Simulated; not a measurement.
# Ge4Rh8, r2SCAN +U: a self-consistent calculation at fixed positions

Program: an electronic-structure code (development build), plane waves with its own PAW datasets. The cell matches entry 9009208 of the Crystallography Open Database, at 0.984 times its volume per atom.

## Input

Lengths are in Å, energies in eV and positions fractional. Keys for the starting density, mixing and convergence are left out.

```yaml
crystal:
  lattice:
    - [7.52877072, 0.0, 0.0]
    - [0.0, 5.41037156, 0.0]
    - [0.0, 0.0, 3.97821439]
  atoms:
    - { symbol: Ge, position: [0.605, 0.713, 0.25] }
    - { symbol: Ge, position: [0.395, 0.287, 0.75] }
    - { symbol: Ge, position: [0.105, 0.787, 0.75] }
    - { symbol: Ge, position: [0.895, 0.213, 0.25] }
    - { symbol: Rh, position: [0.207, 0.029, 0.25] }
    - { symbol: Rh, position: [0.793, 0.971, 0.75] }
    - { symbol: Rh, position: [0.707, 0.471, 0.75] }
    - { symbol: Rh, position: [0.293, 0.529, 0.25] }
    - { symbol: Rh, position: [0.571, 0.163, 0.25] }
    - { symbol: Rh, position: [0.429, 0.837, 0.75] }
    - { symbol: Rh, position: [0.071, 0.337, 0.75] }
    - { symbol: Rh, position: [0.929, 0.663, 0.25] }
kpoints:
  mp_grid: { grid: [3, 4, 5], shift: [0.5, 0.0, 0.0] }
magnetization:
  spin_polarized: false
scf:
  occupations: { method: fermi_dirac }
  lower_state_search: "off"
hamiltonian:
  pseudopotentials: { kind: paw }
  xc: r2scan
  hubbard:
    projectors: all-electron-ortho-atomic
    sites: [{ species: Rh, l: d, u_eff: 1.8 }]
basis:
  ecutwfc: 500
```

## Result

- Free energy: -68529.8407 eV per cell, -5710.8201 eV per atom (its zero depends on the PAW datasets)
- Energy extrapolated to zero smearing: -68529.7088 eV per cell
- Valence electrons: 192
- k-points at the start of the run: 18
- Spin: not polarised

Electrons near each atom are the smooth valence density's integral over a sphere (radii in Å: Ge 1.40, Rh 1.40). The spheres may overlap, only waves up to 11 Å⁻¹ are summed, and the values aren't ionic charges.

| Atom | Electrons |
|---|---|
| Ge 1 | 13.49 |
| Ge 2 | 13.49 |
| Ge 3 | 13.49 |
| Ge 4 | 13.49 |
| Rh 5 | 16.52 |
| Rh 6 | 16.52 |
| Rh 7 | 16.52 |
| Rh 8 | 16.52 |
| Rh 9 | 16.63 |
| Rh 10 | 16.63 |
| Rh 11 | 16.63 |
| Rh 12 | 16.63 |

Eigenvalues of the Hubbard occupation matrices (for one spin):

- Rh 5 4d: 0.79 0.81 0.87 0.87 0.88
- Rh 6 4d: 0.79 0.81 0.87 0.87 0.88
- Rh 7 4d: 0.79 0.81 0.87 0.87 0.88
- Rh 8 4d: 0.79 0.81 0.87 0.87 0.88
- Rh 9 4d: 0.79 0.83 0.84 0.87 0.90
- Rh 10 4d: 0.79 0.83 0.84 0.87 0.90
- Rh 11 4d: 0.79 0.83 0.84 0.87 0.90
- Rh 12 4d: 0.79 0.83 0.84 0.87 0.90

Long-wave Fourier components of the smooth valence density, as its integral over the cell times exp(-iG·r), in electrons:

| h k l | d, Å | Re | Im |
|---|---|---|---|
| 1 1 0 | 4.394 | -2.89 | 0.00 |
| 1 -1 0 | 4.394 | -2.89 | 0.00 |
| 2 0 0 | 3.764 | -0.78 | 0.00 |
| 1 0 1 | 3.517 | -0.06 | 0.00 |
| 1 0 -1 | 3.517 | 0.06 | 0.00 |
| 2 1 0 | 3.090 | 3.48 | 0.00 |
| 2 -1 0 | 3.090 | -3.48 | 0.00 |
| 1 1 1 | 2.949 | 1.24 | 0.00 |
| 1 1 -1 | 2.949 | -1.24 | 0.00 |
| 1 -1 1 | 2.949 | -1.24 | 0.00 |
| 1 -1 -1 | 2.949 | 1.24 | 0.00 |
| 0 2 0 | 2.705 | -13.7 | 0.00 |
| 1 2 0 | 2.546 | 11.1 | 0.00 |
| 1 -2 0 | 2.546 | -11.1 | 0.00 |

This state isn't known to be the ground state.
